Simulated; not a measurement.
# Tl4, r2SCAN: a self-consistent calculation at fixed positions

Program: an electronic-structure code (development build), plane waves with its own PAW datasets. The cell is strained, with displaced atoms. It was generated, and needn't be a real material.

## Input

Lengths are in Å, energies in eV and positions fractional. Keys for the starting density, mixing and convergence are left out.

```yaml
crystal:
  lattice:
    - [5.20956, 3.012191, 0.019805]
    - [-1.742338, 3.022269, 0.002356]
    - [0.013955, 0.012408, 5.560052]
  atoms:
    - { symbol: Tl, position: [0.166019, 0.616608, 0.220747] }
    - { symbol: Tl, position: [0.660266, 0.045902, 0.246224] }
    - { symbol: Tl, position: [0.35498, 0.044248, 0.750343] }
    - { symbol: Tl, position: [0.813949, 0.558197, 0.679953] }
kpoints:
  mp_grid: { grid: [3, 5, 3], shift: [0.0, 0.5, 0.0] }
magnetization:
  spin_polarized: false
scf:
  occupations: { method: methfessel_paxton, width: 0.0548 }
  lower_state_search: "off"
hamiltonian:
  pseudopotentials: { kind: paw }
  xc: r2scan
basis:
  ecutwfc: 500
```

## Result

- Free energy: -45834.0053 eV per cell, -11458.5013 eV per atom (its zero depends on the PAW datasets)
- Energy extrapolated to zero smearing: -45834.0049 eV per cell
- Valence electrons: 52
- k-points at the start of the run: 23
- Spin: not polarised

Electrons near each atom are the smooth valence density's integral over a sphere (radii in Å: Tl 1.40). The spheres may overlap, only waves up to 11 Å⁻¹ are summed, and the values aren't ionic charges.

| Atom | Electrons |
|---|---|
| Tl 1 | 11.26 |
| Tl 2 | 11.29 |
| Tl 3 | 11.27 |
| Tl 4 | 11.28 |

Long-wave Fourier components of the smooth valence density, as its integral over the cell times exp(-iG·r), in electrons:

| h k l | d, Å | Re | Im |
|---|---|---|---|
| 1 0 0 | 6.018 | -2.74 | 1.22 |
| 0 0 1 | 5.560 | -2.29 | -0.81 |
| 1 0 1 | 4.097 | -1.23 | -6.79 |
| 1 0 -1 | 4.070 | -0.39 | -2.82 |
| 0 1 0 | 3.489 | 1.94 | 3.73 |
| 1 1 0 | 3.020 | -10.9 | 4.39 |
| 1 -1 0 | 3.016 | -14.7 | -6.70 |
| 2 0 0 | 3.009 | -12.9 | -0.59 |
| 0 1 1 | 2.957 | 4.16 | -1.00 |
| 0 1 -1 | 2.953 | -0.26 | 0.49 |
| 0 0 2 | 2.780 | -22.6 | -7.43 |
| 1 1 1 | 2.659 | 20.9 | -5.13 |
| 1 -1 1 | 2.654 | 15.6 | 10.6 |
| 2 0 1 | 2.654 | -19.0 | -2.70 |

This state isn't known to be the ground state.
